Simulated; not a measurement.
# Ni2O2, r2SCAN: a self-consistent calculation at fixed positions

Program: an electronic-structure code (development build), plane waves with its own PAW datasets. The cell is a known structure type with other elements put in, at an estimated volume. It was generated, and needn't be a real material.

## Input

Lengths are in Å, energies in eV and positions fractional. Keys for the starting density, mixing and convergence are left out.

```yaml
crystal:
  lattice:
    - [2.12625456, 2.12625456, 0.0]
    - [-2.12625456, 2.12625456, 0.0]
    - [0.0, 0.0, 4.25250913]
  atoms:
    - { symbol: Ni, position: [0.0, 0.0, 0.0], spin: 2.0 }
    - { symbol: Ni, position: [0.5, 0.5, 0.5], spin: 2.0 }
    - { symbol: O, position: [0.0, 0.0, 0.5] }
    - { symbol: O, position: [0.5, 0.5, 0.0] }
kpoints:
  mp_grid: { grid: [6, 6, 4], shift: [0.0, 0.0, 0.0] }
magnetization:
  spin_polarized: true
scf:
  occupations: { method: fermi_dirac }
hamiltonian:
  pseudopotentials: { kind: paw }
  xc: r2scan
basis:
  ecutwfc: 500
```

## Result

- Free energy: -12826.8276 eV per cell, -3206.7069 eV per atom (its zero depends on the PAW datasets)
- Energy extrapolated to zero smearing: -12826.8273 eV per cell
- Valence electrons: 48
- k-points at the start of the run: 30
- Spin: collinear
- Total spin moment of the cell: about 4.0 μB

Electrons near each atom are the smooth valence density's integral over a sphere (radii in Å: Ni 1.38, O 0.95). The spheres may overlap, only waves up to 11 Å⁻¹ are summed, and the values aren't ionic charges. The spin moments are the program's own, from other spheres that don't overlap.

| Atom | Electrons | Spin moment, μB |
|---|---|---|
| Ni 1 | 17.37 | 1.68 |
| Ni 2 | 17.37 | 1.68 |
| O 3 | 5.71 | 0.28 |
| O 4 | 5.71 | 0.28 |

Long-wave Fourier components of the smooth valence density, as its integral over the cell times exp(-iG·r), in electrons:

| h k l | d, Å | Re | Im |
|---|---|---|---|
| 0 1 1 | 2.455 | 16.6 | 0.00 |
| 0 1 -1 | 2.455 | 16.6 | 0.00 |
| 1 0 1 | 2.455 | 16.6 | 0.00 |
| 1 0 -1 | 2.455 | 16.6 | 0.00 |
| 0 0 2 | 2.126 | 28.5 | 0.00 |
| 1 1 0 | 2.126 | 28.5 | 0.00 |
| 1 -1 0 | 2.126 | 28.5 | 0.00 |
| 1 1 2 | 1.504 | 19.4 | 0.00 |
| 1 1 -2 | 1.504 | 19.4 | 0.00 |
| 1 -1 2 | 1.504 | 19.4 | 0.00 |
| 1 -1 -2 | 1.504 | 19.4 | 0.00 |
| 0 2 0 | 1.504 | 19.4 | 0.00 |
| 2 0 0 | 1.504 | 19.4 | 0.00 |
| 0 1 3 | 1.282 | 10.3 | 0.00 |

This state isn't known to be the ground state.
